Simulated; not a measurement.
# Re2Sc, PBE: a self-consistent calculation at fixed positions

Program: an electronic-structure code (development build), plane waves with its own PAW datasets. The cell is a known structure type with other elements put in, then strained and with its atoms displaced. It was generated, and needn't be a real material.

## Input

Lengths are in Å, energies in eV and positions fractional. Keys for the starting density, mixing and convergence are left out.

```yaml
crystal:
  lattice:
    - [-0.025072, 3.251267, -0.060952]
    - [3.329806, -0.025072, 0.070846]
    - [1.566242, 1.687195, -4.035019]
  atoms:
    - { symbol: Re, position: [0.324201, 0.336425, 0.336724] }
    - { symbol: Re, position: [0.660163, 0.674624, 0.668609] }
    - { symbol: Sc, position: [0.985957, 0.992221, 0.002037] }
kpoints:
  mp_grid: { grid: [6, 6, 5], shift: [0.5, 0.5, 0.0] }
magnetization:
  spin_polarized: false
scf:
  occupations: { method: fermi_dirac, width: 0.0346 }
  lower_state_search: "off"
hamiltonian:
  pseudopotentials: { kind: paw }
  xc: pbe
basis:
  ecutwfc: 420
```

## Result

- Free energy: -23870.6471 eV per cell, -7956.8824 eV per atom (its zero depends on the PAW datasets)
- Energy extrapolated to zero smearing: -23870.6425 eV per cell
- Valence electrons: 41
- k-points at the start of the run: 90
- Spin: not polarised

Electrons near each atom are the smooth valence density's integral over a sphere (radii in Å: Re 1.40, Sc 1.40). The spheres may overlap, only waves up to 11 Å⁻¹ are summed, and the values aren't ionic charges.

| Atom | Electrons |
|---|---|
| Re 1 | 13.98 |
| Re 2 | 13.99 |
| Sc 3 | 10.48 |

Long-wave Fourier components of the smooth valence density, as its integral over the cell times exp(-iG·r), in electrons:

| h k l | d, Å | Re | Im |
|---|---|---|---|
| 0 0 1 | 4.035 | -2.71 | 0.08 |
| 0 1 0 | 3.123 | -1.73 | 0.62 |
| 1 0 1 | 3.053 | -1.95 | 0.22 |
| 0 1 1 | 3.031 | -2.01 | 0.67 |
| 1 0 0 | 2.977 | -1.69 | 0.17 |
| 1 -1 0 | 2.341 | 16.9 | 1.20 |
| 1 1 1 | 2.308 | 16.5 | 0.58 |
| 0 1 -1 | 2.136 | 14.6 | 0.09 |
| 1 0 2 | 2.110 | 14.3 | 0.43 |
| 1 -1 1 | 2.076 | -0.62 | -0.21 |
| 0 1 2 | 2.050 | 13.6 | -0.55 |
| 1 0 -1 | 2.036 | 13.4 | 1.03 |
| 0 0 2 | 2.018 | -0.23 | 0.04 |
| 1 1 0 | 2.007 | -0.65 | 0.49 |

This state isn't known to be the ground state.
